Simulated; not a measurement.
# Se2CrK, r2SCAN +U: a self-consistent calculation at fixed positions

Program: an electronic-structure code (development build), plane waves with its own PAW datasets. The cell is a slab in vacuum. It was generated, and needn't be a real material.

## Input

Lengths are in Å, energies in eV and positions fractional. Keys for the starting density, mixing and convergence are left out.

```yaml
crystal:
  lattice:
    - [7.768345, 0.0, 0.0]
    - [-0.878384, -3.615319, 0.0]
    - [0.0, 0.0, 19.38626375]
  atoms:
    - { symbol: Se, position: [0.186434, 0.681405, 0.43845478] }
    - { symbol: Se, position: [0.869398, 0.992311, 0.51683666] }
    - { symbol: Cr, position: [0.044938, 0.581027, 0.56154522] }
    - { symbol: K, position: [0.519354, 0.305853, 0.48261574] }
kpoints:
  mp_grid: { grid: [3, 5, 1], shift: [0.5, 0.5, 0.0] }
magnetization:
  spin_polarized: true
scf:
  occupations: { method: fermi_dirac }
hamiltonian:
  pseudopotentials: { kind: paw }
  xc: r2scan
  hubbard:
    projectors: all-electron-ortho-atomic
    sites: [{ species: Cr, l: d, u_eff: 3.12 }]
efield:
  axis: 3
  dipole_correction: true
basis:
  ecutwfc: 500
```

## Result

- Free energy: -15880.9822 eV per cell, -3970.2456 eV per atom (its zero depends on the PAW datasets)
- Energy extrapolated to zero smearing: -15880.9558 eV per cell
- Valence electrons: 55
- k-points at the start of the run: 8
- Spin: collinear
- Total spin moment of the cell: about 3.0 μB

Electrons near each atom are the smooth valence density's integral over a sphere (radii in Å: Se 1.40, Cr 1.40, K 1.40). The spheres may overlap, only waves up to 11 Å⁻¹ are summed, and the values aren't ionic charges. The spin moments are the program's own, from other spheres that don't overlap.

| Atom | Electrons | Spin moment, μB |
|---|---|---|
| Se 1 | 14.80 | -0.59 |
| Se 2 | 15.05 | -0.35 |
| Cr 3 | 13.02 | 3.69 |
| K 4 | 7.83 | -0.01 |

Eigenvalues of the Hubbard occupation matrices (spin up; spin down):

- Cr 3 3d: 0.80 0.82 0.97 0.98 0.99; 0.03 0.03 0.04 0.08 0.08

Long-wave Fourier components of the smooth valence density, as its integral over the cell times exp(-iG·r), in electrons:

| h k l | d, Å | Re | Im |
|---|---|---|---|
| 0 0 1 | 19.386 | -52.0 | -0.11 |
| 0 0 2 | 9.693 | 43.7 | 0.08 |
| 1 0 0 | 7.549 | 20.8 | -5.46 |
| 1 0 1 | 7.034 | -24.2 | 8.49 |
| 1 0 -1 | 7.034 | -14.2 | -0.06 |
| 0 0 3 | 6.462 | -32.1 | 0.22 |
| 1 0 2 | 5.956 | 24.1 | -8.75 |
| 1 0 -2 | 5.956 | 5.87 | 7.13 |
| 1 0 3 | 4.909 | -20.6 | 6.66 |
| 1 0 -3 | 4.909 | 2.61 | -14.4 |
| 0 0 4 | 4.847 | 19.4 | -0.79 |
| 1 0 4 | 4.078 | 15.0 | -3.15 |
| 1 0 -4 | 4.078 | -9.76 | 20.6 |
| 0 0 5 | 3.877 | -7.95 | 1.56 |

This state isn't known to be the ground state.
